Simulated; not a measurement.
# Ag5Ba2LaS6, r2SCAN: a self-consistent calculation at fixed positions

Program: an electronic-structure code (development build), plane waves with its own PAW datasets. The cell is a known structure type with other elements put in, at an estimated volume, with no exact symmetry. It was generated, and needn't be a real material.

## Input

Lengths are in Å, energies in eV and positions fractional. Keys for the starting density, mixing and convergence are left out.

```yaml
crystal:
  lattice:
    - [0.03171785, 4.1506265, -0.08876567]
    - [6.84074913, -2.02315492, -0.15320756]
    - [1.24445559, 0.24158088, -10.76442994]
  atoms:
    - { symbol: Ag, position: [0.071329, 0.050619, 0.737004] }
    - { symbol: Ag, position: [0.005975, 0.97497, 0.238838] }
    - { symbol: Ag, position: [0.059593, 0.0247, 0.000785] }
    - { symbol: Ba, position: [0.221746, 0.497025, 0.305759] }
    - { symbol: Ba, position: [0.729523, 0.516027, 0.707085] }
    - { symbol: La, position: [0.530877, 0.005995, 0.502884] }
    - { symbol: S, position: [0.134279, 0.280178, 0.901874] }
    - { symbol: S, position: [0.866974, 0.682953, 0.092789] }
    - { symbol: S, position: [0.13597, 0.253193, 0.555793] }
    - { symbol: S, position: [0.848556, 0.766602, 0.446769] }
    - { symbol: Ag, position: [0.429503, 0.703859, 0.955001] }
    - { symbol: Ag, position: [0.702207, 0.341316, 0.035293] }
    - { symbol: S, position: [0.410304, 0.853459, 0.741083] }
    - { symbol: S, position: [0.595813, 0.163065, 0.248542] }
kpoints:
  mp_grid: { grid: [5, 3, 2], shift: [0.5, 0.5, 0.5] }
magnetization:
  spin_polarized: false
scf:
  occupations: { method: fermi_dirac }
  lower_state_search: "off"
hamiltonian:
  pseudopotentials: { kind: paw }
  xc: r2scan
basis:
  ecutwfc: 500
```

## Result

- Free energy: -61661.9633 eV per cell, -4404.4259 eV per atom (its zero depends on the PAW datasets)
- Energy extrapolated to zero smearing: -61661.9632 eV per cell
- Valence electrons: 162
- k-points at the start of the run: 15
- Spin: not polarised

Electrons near each atom are the smooth valence density's integral over a sphere (radii in Å: Ag 1.40, Ba 1.40, La 1.40, S 1.32). The spheres may overlap, only waves up to 11 Å⁻¹ are summed, and the values aren't ionic charges.

| Atom | Electrons |
|---|---|
| Ag 1 | 18.46 |
| Ag 2 | 18.26 |
| Ag 3 | 18.72 |
| Ba 4 | 7.37 |
| Ba 5 | 7.37 |
| La 6 | 8.38 |
| S 7 | 6.08 |
| S 8 | 5.50 |
| S 9 | 5.62 |
| S 10 | 5.54 |
| Ag 11 | 18.12 |
| Ag 12 | 18.19 |
| S 13 | 5.64 |
| S 14 | 5.53 |

Long-wave Fourier components of the smooth valence density, as the integral over the cell of the density times exp(-iG·r), in electrons:

| h k l | d, Å | Re | Im |
|---|---|---|---|
| 0 0 1 | 10.717 | 36.5 | 1.60 |
| 0 1 0 | 6.788 | 32.8 | -3.75 |
| 0 1 1 | 6.146 | -4.03 | 0.10 |
| 0 1 -1 | 5.396 | -3.43 | -1.27 |
| 0 0 2 | 5.358 | 10.8 | -3.39 |
| 0 1 2 | 4.533 | -26.5 | -3.11 |
| 1 0 0 | 3.977 | 22.1 | -3.03 |
| 1 -1 0 | 3.956 | 29.5 | -3.70 |
| 0 1 -2 | 3.941 | -4.54 | 4.03 |
| 1 0 1 | 3.833 | 12.3 | -3.75 |
| 1 -1 -1 | 3.712 | 11.8 | -6.00 |
| 1 -1 1 | 3.710 | -0.47 | 0.80 |
| 1 0 -1 | 3.632 | -8.66 | 7.41 |
| 0 0 3 | 3.572 | 32.2 | 1.36 |

This state isn't known to be the ground state.
